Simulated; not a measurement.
# YTe, PBEsol: a self-consistent calculation at fixed positions

Program: an electronic-structure code (development build), plane waves with its own PAW datasets. The cell is a known structure type with other elements put in, at an estimated volume. It was generated, and needn't be a real material.

## Input

Lengths are in Å, energies in eV and positions fractional. Keys for the starting density, mixing and convergence are left out.

```yaml
crystal:
  lattice:
    - [0.0, 3.061932, 3.061932]
    - [3.061932, 0.0, 3.061932]
    - [3.061932, 3.061932, 0.0]
  atoms:
    - { symbol: "Y", position: [0.0, 0.0, 0.0] }
    - { symbol: Te, position: [0.5, 0.5, 0.5] }
kpoints:
  mp_grid: { grid: [5, 5, 5], shift: [0.0, 0.0, 0.0] }
magnetization:
  spin_polarized: false
scf:
  occupations: { method: fermi_dirac, width: 0.0382 }
  lower_state_search: "off"
hamiltonian:
  pseudopotentials: { kind: paw }
  xc: pbesol
basis:
  ecutwfc: 420
```

## Result

- Free energy: -10699.3521 eV per cell, -5349.6761 eV per atom (its zero depends on the PAW datasets)
- Energy extrapolated to zero smearing: -10699.3466 eV per cell
- Valence electrons: 27
- k-points at the start of the run: 10
- Spin: not polarised

Electrons near each atom are the smooth valence density's integral over a sphere (radii in Å: Y 1.40, Te 1.40). The spheres may overlap, only waves up to 11 Å⁻¹ are summed, and the values aren't ionic charges.

| Atom | Electrons |
|---|---|
| Y 1 | 8.89 |
| Te 2 | 14.30 |

Long-wave Fourier components of the smooth valence density, as its integral over the cell times exp(-iG·r), in electrons:

| h k l | d, Å | Re | Im |
|---|---|---|---|
| 0 0 1 | 3.536 | -4.53 | 0.00 |
| 0 1 0 | 3.536 | -4.53 | 0.00 |
| 1 0 0 | 3.536 | -4.53 | 0.00 |
| 1 1 1 | 3.536 | -4.53 | 0.00 |
| 0 1 1 | 3.062 | 14.9 | 0.00 |
| 1 0 1 | 3.062 | 14.9 | 0.00 |
| 1 1 0 | 3.062 | 14.9 | 0.00 |
| 0 1 -1 | 2.165 | 9.93 | 0.00 |
| 1 0 -1 | 2.165 | 9.93 | 0.00 |
| 1 1 2 | 2.165 | 9.93 | 0.00 |
| 1 -1 0 | 2.165 | 9.93 | 0.00 |
| 1 2 1 | 2.165 | 9.93 | 0.00 |
| 2 1 1 | 2.165 | 9.93 | 0.00 |
| 1 1 -1 | 1.846 | -2.90 | 0.00 |

This state isn't known to be the ground state.
